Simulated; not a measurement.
# O6W2, PBE with spin-orbit coupling: a self-consistent calculation at fixed positions

Program: an electronic-structure code (development build), plane waves with its own PAW datasets. The cell is strained, with displaced atoms. It was generated, and needn't be a real material.

## Input

Lengths are in Å, energies in eV and positions fractional. Keys for the starting density, mixing and convergence are left out.

```yaml
crystal:
  lattice:
    - [5.67023756, -0.00799765, -0.00147452]
    - [-0.00799765, 5.6081032, 0.01429205]
    - [-0.00099354, 0.00963003, 3.80139369]
  atoms:
    - { symbol: O, position: [0.24818635, 0.2446037, 0.48038398] }
    - { symbol: O, position: [0.75875606, 0.7357068, 0.49961417] }
    - { symbol: W, position: [0.25306447, 0.25878591, 0.92069087], spin: 1, spin_axis: [-0.00026, 0.00253, 1.0] }
    - { symbol: W, position: [0.74725525, 0.7543784, 0.05951618], spin: 1, spin_axis: [-0.00026, 0.00253, 1.0] }
    - { symbol: O, position: [0.99178992, 0.01089553, 0.00307657] }
    - { symbol: O, position: [0.5028148, 0.99014121, 0.01697825] }
    - { symbol: O, position: [0.49729539, 0.49630692, 0.02970921] }
    - { symbol: O, position: [0.00518639, 0.50694604, 0.00376149] }
kpoints:
  mp_grid: { grid: [3, 3, 5], shift: [0.5, 0.0, 0.5] }
magnetization:
  noncollinear: true
  spin_orbit: true
scf:
  occupations: { method: fermi_dirac }
hamiltonian:
  pseudopotentials: { kind: paw_fr }
  xc: pbe
basis:
  ecutwfc: 420
```

## Result

- Free energy: -24224.3831 eV per cell, -3028.0479 eV per atom (its zero depends on the PAW datasets)
- Energy extrapolated to zero smearing: -24224.3815 eV per cell
- Valence electrons: 64
- k-points at the start of the run: 45
- Spin: spinor wavefunctions, with every site's spin moment under 0.01 μB

Electrons near each atom are the smooth valence density's integral over a sphere (radii in Å: O 0.95, W 1.40). The spheres may overlap, only waves up to 11 Å⁻¹ are summed, and the values aren't ionic charges.

| Atom | Electrons |
|---|---|
| O 1 | 5.90 |
| O 2 | 5.90 |
| W 3 | 13.23 |
| W 4 | 13.37 |
| O 5 | 5.65 |
| O 6 | 5.68 |
| O 7 | 5.69 |
| O 8 | 5.66 |

Long-wave Fourier components of the smooth valence density, as its integral over the cell times exp(-iG·r), in electrons:

| h k l | d, Å | Re | Im |
|---|---|---|---|
| 1 0 0 | 5.670 | 0.00 | 0.12 |
| 0 1 0 | 5.608 | -0.62 | 0.09 |
| 1 -1 0 | 3.993 | 28.1 | 0.85 |
| 1 1 0 | 3.982 | -28.1 | 0.66 |
| 0 0 1 | 3.801 | 25.9 | -1.35 |
| 1 0 -1 | 3.158 | -6.28 | -0.68 |
| 1 0 1 | 3.157 | 5.37 | 1.58 |
| 0 1 1 | 3.154 | 5.95 | 0.53 |
| 0 1 -1 | 3.139 | -5.68 | 0.35 |
| 2 0 0 | 2.835 | -4.64 | 0.54 |
| 0 2 0 | 2.804 | -4.52 | -0.13 |
| 1 -1 -1 | 2.759 | 3.15 | 2.08 |
| 1 1 1 | 2.754 | -3.41 | 0.57 |
| 1 -1 1 | 2.748 | 3.16 | 1.85 |

This state isn't known to be the ground state.
